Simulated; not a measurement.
# ICu2Na2O6, PBE: a self-consistent calculation at fixed positions

Program: an electronic-structure code (development build), plane waves with its own PAW datasets. The cell is a known structure type with other elements put in, at an estimated volume. It was generated, and needn't be a real material.

## Input

Lengths are in Å, energies in eV and positions fractional. Keys for the starting density, mixing and convergence are left out.

```yaml
crystal:
  lattice:
    - [2.921252, 4.441394, 0.0]
    - [2.921252, -4.441394, 0.0]
    - [2.447792, 0.0, -5.565671]
  atoms:
    - { symbol: I, position: [0.0, 0.0, 0.0] }
    - { symbol: Cu, position: [0.66475, 0.33525, 0.0] }
    - { symbol: Cu, position: [0.33525, 0.66475, 0.0] }
    - { symbol: Na, position: [0.18392, 0.81608, 0.5] }
    - { symbol: Na, position: [0.81608, 0.18392, 0.5] }
    - { symbol: O, position: [0.3568, 0.0304, 0.7879] }
    - { symbol: O, position: [0.9696, 0.6432, 0.2121] }
    - { symbol: O, position: [0.6432, 0.9696, 0.2121] }
    - { symbol: O, position: [0.0304, 0.3568, 0.7879] }
    - { symbol: O, position: [0.7574, 0.7574, 0.836] }
    - { symbol: O, position: [0.2426, 0.2426, 0.164] }
kpoints:
  mp_grid: { grid: [4, 4, 3], shift: [0.5, 0.5, 0.5] }
magnetization:
  spin_polarized: false
scf:
  occupations: { method: fermi_dirac }
  lower_state_search: "off"
hamiltonian:
  pseudopotentials: { kind: paw }
  xc: pbe
basis:
  ecutwfc: 420
```

## Result

- Free energy: -27134.2088 eV per cell, -2466.7463 eV per atom (its zero depends on the PAW datasets)
- Energy extrapolated to zero smearing: -27134.1114 eV per cell
- Valence electrons: 109
- k-points at the start of the run: 16
- Spin: not polarised

Electrons near each atom are the smooth valence density's integral over a sphere (radii in Å: I 1.40, Cu 1.40, Na 1.40, O 0.95). The spheres may overlap, only waves up to 11 Å⁻¹ are summed, and the values aren't ionic charges.

| Atom | Electrons |
|---|---|
| I 1 | 15.82 |
| Cu 2 | 18.72 |
| Cu 3 | 18.72 |
| Na 4 | 8.35 |
| Na 5 | 8.35 |
| O 6 | 5.67 |
| O 7 | 5.67 |
| O 8 | 5.67 |
| O 9 | 5.67 |
| O 10 | 5.66 |
| O 11 | 5.66 |

Long-wave Fourier components of the smooth valence density, as its integral over the cell times exp(-iG·r), in electrons:

| h k l | d, Å | Re | Im |
|---|---|---|---|
| 0 0 1 | 5.566 | 43.5 | 0.00 |
| 0 1 0 | 4.582 | 6.31 | 0.00 |
| 1 0 0 | 4.582 | 6.31 | 0.00 |
| 1 -1 0 | 4.441 | -12.7 | 0.00 |
| 0 1 1 | 4.349 | -8.21 | 0.00 |
| 1 0 1 | 4.349 | -8.21 | 0.00 |
| 1 -1 1 | 3.471 | 8.46 | 0.00 |
| 1 -1 -1 | 3.471 | 8.46 | 0.00 |
| 0 1 -1 | 3.058 | -10.3 | 0.00 |
| 1 0 -1 | 3.058 | -10.3 | 0.00 |
| 1 1 1 | 2.911 | 27.6 | 0.00 |
| 0 1 2 | 2.855 | -6.59 | 0.00 |
| 1 0 2 | 2.855 | -6.59 | 0.00 |
| 0 0 2 | 2.783 | 30.9 | 0.00 |

This state isn't known to be the ground state.
